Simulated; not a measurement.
# Pt2Bi2, ωPBEh: a self-consistent calculation at fixed positions

Program: an electronic-structure code (development build), plane waves with its own PAW datasets. The cell matches entry 9008911 of the Crystallography Open Database, at 1.001 times its volume per atom.

## Input

Lengths are in Å, energies in eV and positions fractional. Keys for the starting density, mixing and convergence are left out.

```yaml
crystal:
  lattice:
    - [4.315833, 0.0, 0.0]
    - [-2.157916, 3.737621, 0.0]
    - [0.0, 0.0, 5.491059]
  atoms:
    - { symbol: Pt, position: [0.0, 0.0, 0.0] }
    - { symbol: Pt, position: [0.0, 0.0, 0.5] }
    - { symbol: Bi, position: [0.33333, 0.66667, 0.25] }
    - { symbol: Bi, position: [0.66666, 0.33333, 0.75] }
kpoints:
  mp_grid: { grid: [3, 3, 2], shift: [0, 0, 0] }
magnetization:
  spin_polarized: false
scf:
  occupations: { method: fermi_dirac, width: 0.0354 }
hamiltonian:
  pseudopotentials: { kind: paw }
  xc: wpbeh
basis:
  ecutwfc: 420
```

## Result

The hybrid ran on the mesh above. Its free energy and density were then corrected to a 5×5×4 mesh, by adding the change that a PBE run showed between the two meshes.

- Free energy: -49804.8958 eV per cell, -12451.2239 eV per atom (its zero depends on the PAW datasets)
- Valence electrons: 66
- k-points at the start of the run: 6
- Spin: not polarised

Electrons near each atom are the smooth valence density's integral over a sphere (radii in Å: Pt 1.40, Bi 1.40). The spheres may overlap, only waves up to 11 Å⁻¹ are summed, and the values aren't ionic charges.

| Atom | Electrons |
|---|---|
| Pt 1 | 17.14 |
| Pt 2 | 17.14 |
| Bi 3 | 12.85 |
| Bi 4 | 12.85 |

Long-wave Fourier components of the smooth valence density, as its integral over the cell times exp(-iG·r), in electrons:

| h k l | d, Å | Re | Im |
|---|---|---|---|
| 0 1 0 | 3.738 | 16.2 | 0.00 |
| 1 -1 0 | 3.738 | 16.2 | 0.00 |
| 1 0 0 | 3.738 | 16.2 | 0.00 |
| 0 1 1 | 3.090 | 14.0 | 0.00 |
| 0 1 -1 | 3.090 | -14.0 | 0.00 |
| 1 -1 1 | 3.090 | 14.0 | 0.00 |
| 1 -1 -1 | 3.090 | -14.0 | 0.00 |
| 1 0 1 | 3.090 | -14.0 | 0.00 |
| 1 0 -1 | 3.090 | 14.0 | 0.00 |
| 0 0 2 | 2.745 | 5.78 | 0.00 |
| 0 1 2 | 2.213 | 20.3 | 0.00 |
| 0 1 -2 | 2.213 | 20.3 | 0.00 |
| 1 -1 2 | 2.213 | 20.3 | 0.00 |
| 1 -1 -2 | 2.213 | 20.3 | 0.00 |

This state isn't known to be the ground state.
